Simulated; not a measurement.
# Cd4P6Cl2, a composed functional: a self-consistent calculation at fixed positions

Program: an electronic-structure code (development build), plane waves with its own PAW datasets. The cell is a known structure type with other elements put in, then strained and with its atoms displaced. It was generated, and needn't be a real material.

## Input

Lengths are in Å, energies in eV and positions fractional. Keys for the starting density, mixing and convergence are left out.

```yaml
crystal:
  lattice:
    - [3.832894, 4.357381, -0.050758]
    - [3.81398, -4.340678, 0.024273]
    - [1.210569, 0.062128, -6.992103]
  atoms:
    - { symbol: Cd, position: [0.144478, 0.855891, 0.99985] }
    - { symbol: Cd, position: [0.867517, 0.138668, 0.49456] }
    - { symbol: Cd, position: [0.633991, 0.348218, 0.931528] }
    - { symbol: Cd, position: [0.352842, 0.641277, 0.427167] }
    - { symbol: P, position: [0.195828, 0.106531, 0.682229] }
    - { symbol: P, position: [0.098431, 0.190497, 0.172583] }
    - { symbol: P, position: [0.038632, 0.461561, 0.946369] }
    - { symbol: P, position: [0.454482, 0.035077, 0.460158] }
    - { symbol: P, position: [0.445133, 0.339317, 0.24331] }
    - { symbol: P, position: [0.333261, 0.430435, 0.737166] }
    - { symbol: Cl, position: [0.611294, 0.870737, 0.932546] }
    - { symbol: Cl, position: [0.87513, 0.606913, 0.433878] }
kpoints:
  mp_grid: { grid: [3, 3, 3], shift: [0.5, 0.5, 0.0] }
magnetization:
  spin_polarized: false
scf:
  occupations: { method: methfessel_paxton, width: 0.0556 }
  lower_state_search: "off"
hamiltonian:
  pseudopotentials: { kind: paw }
  xc: { exchange: r2scan, correlation: pbesol }
basis:
  ecutwfc: 500
```

## Result

- Free energy: -39855.1816 eV per cell, -3321.2651 eV per atom (its zero depends on the PAW datasets)
- Energy extrapolated to zero smearing: -39855.1816 eV per cell
- Valence electrons: 124
- k-points at the start of the run: 14
- Spin: not polarised

Electrons near each atom are the smooth valence density's integral over a sphere (radii in Å: Cd 1.40, P 1.39, Cl 1.28). The spheres may overlap, only waves up to 11 Å⁻¹ are summed, and the values aren't ionic charges.

| Atom | Electrons |
|---|---|
| Cd 1 | 18.96 |
| Cd 2 | 18.91 |
| Cd 3 | 19.03 |
| Cd 4 | 19.07 |
| P 5 | 5.16 |
| P 6 | 4.92 |
| P 7 | 5.04 |
| P 8 | 5.03 |
| P 9 | 5.00 |
| P 10 | 5.22 |
| Cl 11 | 6.26 |
| Cl 12 | 6.26 |

Long-wave Fourier components of the smooth valence density, as its integral over the cell times exp(-iG·r), in electrons:

| h k l | d, Å | Re | Im |
|---|---|---|---|
| 0 0 1 | 6.987 | 0.16 | -0.56 |
| 1 0 0 | 5.697 | -0.99 | -6.06 |
| 0 1 0 | 5.689 | -0.68 | -4.73 |
| 1 0 1 | 4.761 | -9.98 | -3.71 |
| 0 1 1 | 4.697 | 9.47 | 3.48 |
| 1 -1 0 | 4.348 | -9.62 | 0.15 |
| 0 1 -1 | 4.173 | -7.18 | 0.08 |
| 1 0 -1 | 4.135 | 4.94 | 0.04 |
| 1 1 0 | 3.765 | 46.0 | 0.53 |
| 1 -1 1 | 3.721 | 7.14 | -44.7 |
| 1 -1 -1 | 3.664 | -9.47 | -45.2 |
| 1 1 1 | 3.585 | -0.28 | -0.16 |
| 0 0 2 | 3.494 | 50.0 | 28.4 |
| 1 0 2 | 3.188 | 2.28 | -8.33 |

This state isn't known to be the ground state.
